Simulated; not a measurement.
# O6Pb2TeMg, a composed functional: a self-consistent calculation at fixed positions

Program: an electronic-structure code (development build), plane waves with its own PAW datasets. The cell is disordered. It was generated, and needn't be a real material.

## Input

Lengths are in Å, energies in eV and positions fractional. Keys for the starting density, mixing and convergence are left out.

```yaml
crystal:
  lattice:
    - [4.42143, 0.396716, 0.610348]
    - [-0.02056, 5.176369, -0.583964]
    - [0.531941, 0.5792, 6.355321]
  atoms:
    - { symbol: O, position: [0.493559, 0.256558, 0.234773] }
    - { symbol: O, position: [0.474352, 0.51216, 0.66327] }
    - { symbol: O, position: [0.674905, 0.240029, 0.473941] }
    - { symbol: O, position: [0.610185, 0.053725, 0.968209] }
    - { symbol: O, position: [0.792685, 0.907315, 0.647533] }
    - { symbol: O, position: [0.846205, 0.593104, 0.433542] }
    - { symbol: Pb, position: [0.346321, 0.883943, 0.467658] }
    - { symbol: Pb, position: [0.964791, 0.349462, 0.738838] }
    - { symbol: Te, position: [0.419724, 0.630011, 0.03412] }
    - { symbol: Mg, position: [0.036329, 0.11313, 0.141436] }
kpoints:
  mp_grid: { grid: [4, 4, 3], shift: [0.5, 0.5, 0.0] }
magnetization:
  spin_polarized: false
scf:
  occupations: { method: fermi_dirac }
  lower_state_search: "off"
hamiltonian:
  pseudopotentials: { kind: paw }
  xc: { exchange: r2scan, correlation: pbe }
basis:
  ecutwfc: 500
```

## Result

- Free energy: -36151.9592 eV per cell, -3615.1959 eV per atom (its zero depends on the PAW datasets)
- Energy extrapolated to zero smearing: -36151.8723 eV per cell
- Valence electrons: 90
- k-points at the start of the run: 24
- Spin: not polarised

Electrons near each atom are the smooth valence density's integral over a sphere (radii in Å: O 0.95, Pb 1.40, Te 1.40, Mg 1.40). The spheres may overlap, only waves up to 11 Å⁻¹ are summed, and the values aren't ionic charges.

| Atom | Electrons |
|---|---|
| O 1 | 5.48 |
| O 2 | 5.52 |
| O 3 | 5.45 |
| O 4 | 5.46 |
| O 5 | 5.43 |
| O 6 | 5.40 |
| Pb 7 | 11.90 |
| Pb 8 | 11.91 |
| Te 9 | 13.97 |
| Mg 10 | 8.70 |

Long-wave Fourier components of the smooth valence density, as its integral over the cell times exp(-iG·r), in electrons:

| h k l | d, Å | Re | Im |
|---|---|---|---|
| 0 0 1 | 6.235 | -4.20 | 1.19 |
| 0 1 0 | 5.193 | -0.87 | -3.82 |
| 1 0 0 | 4.353 | -11.0 | 2.69 |
| 0 1 -1 | 4.067 | -2.14 | 5.71 |
| 1 0 1 | 4.024 | -11.2 | 0.17 |
| 0 1 1 | 3.917 | -2.31 | -10.1 |
| 1 1 0 | 3.468 | 12.4 | -10.9 |
| 1 1 1 | 3.253 | 7.48 | -2.88 |
| 1 0 -1 | 3.240 | 4.12 | -11.5 |
| 1 -1 0 | 3.219 | -5.22 | 11.0 |
| 0 0 2 | 3.117 | 10.3 | -11.6 |
| 1 -1 1 | 3.114 | -1.50 | 13.6 |
| 1 0 2 | 2.861 | -18.7 | -5.06 |
| 1 1 -1 | 2.848 | 6.94 | 6.55 |

This state isn't known to be the ground state.
